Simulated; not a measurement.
# Al2Pt, PBE: a self-consistent calculation at fixed positions

Program: an electronic-structure code (development build), plane waves with its own PAW datasets. The cell is a known structure type with other elements put in, at an estimated volume, with no exact symmetry. It was generated, and needn't be a real material.

## Input

Lengths are in Å, energies in eV and positions fractional. Keys for the starting density, mixing and convergence are left out.

```yaml
crystal:
  lattice:
    - [3.48360061, 0.01670008, -0.00374782]
    - [-1.7273377, 3.06263951, 0.03155302]
    - [-0.00420128, 0.03841747, 3.88929065]
  atoms:
    - { symbol: Al, position: [0.285922, 0.634617, 0.484515] }
    - { symbol: Al, position: [0.681185, 0.342682, 0.524193] }
    - { symbol: Pt, position: [0.973405, 0.991966, 0.049147] }
kpoints:
  mp_grid: { grid: [6, 6, 5], shift: [0.5, 0.5, 0.0] }
magnetization:
  spin_polarized: false
scf:
  occupations: { method: gaussian, width: 0.0869 }
hamiltonian:
  pseudopotentials: { kind: paw }
  xc: pbe
basis:
  ecutwfc: 420
```

## Result

- Free energy: -13592.7947 eV per cell, -4530.9316 eV per atom (its zero depends on the PAW datasets)
- Energy extrapolated to zero smearing: -13592.7914 eV per cell
- Valence electrons: 24
- k-points at the start of the run: 90
- Spin: not polarised

Electrons near each atom are the smooth valence density's integral over a sphere (radii in Å: Al 1.40, Pt 1.40). The spheres may overlap, only waves up to 11 Å⁻¹ are summed, and the values aren't ionic charges.

| Atom | Electrons |
|---|---|
| Al 1 | 3.14 |
| Al 2 | 3.09 |
| Pt 3 | 17.06 |

Long-wave Fourier components of the smooth valence density, as its integral over the cell times exp(-iG·r), in electrons:

| h k l | d, Å | Re | Im |
|---|---|---|---|
| 0 0 1 | 3.889 | 10.2 | -3.98 |
| 0 1 0 | 3.070 | 10.3 | 0.51 |
| 1 0 0 | 3.042 | 10.5 | 1.80 |
| 1 -1 0 | 3.018 | 10.2 | 1.27 |
| 0 1 1 | 2.433 | 8.47 | -2.21 |
| 1 0 1 | 2.405 | 8.37 | -1.22 |
| 1 -1 -1 | 2.397 | 7.75 | 3.51 |
| 1 0 -1 | 2.387 | 7.43 | 3.86 |
| 0 1 -1 | 2.387 | 7.94 | 2.98 |
| 1 -1 1 | 2.371 | 8.20 | -1.60 |
| 0 0 2 | 1.944 | 4.73 | -3.52 |
| 1 1 0 | 1.772 | 4.43 | 1.00 |
| 1 -2 0 | 1.758 | 4.48 | 0.34 |
| 2 -1 0 | 1.742 | 4.15 | 1.28 |

This state isn't known to be the ground state.
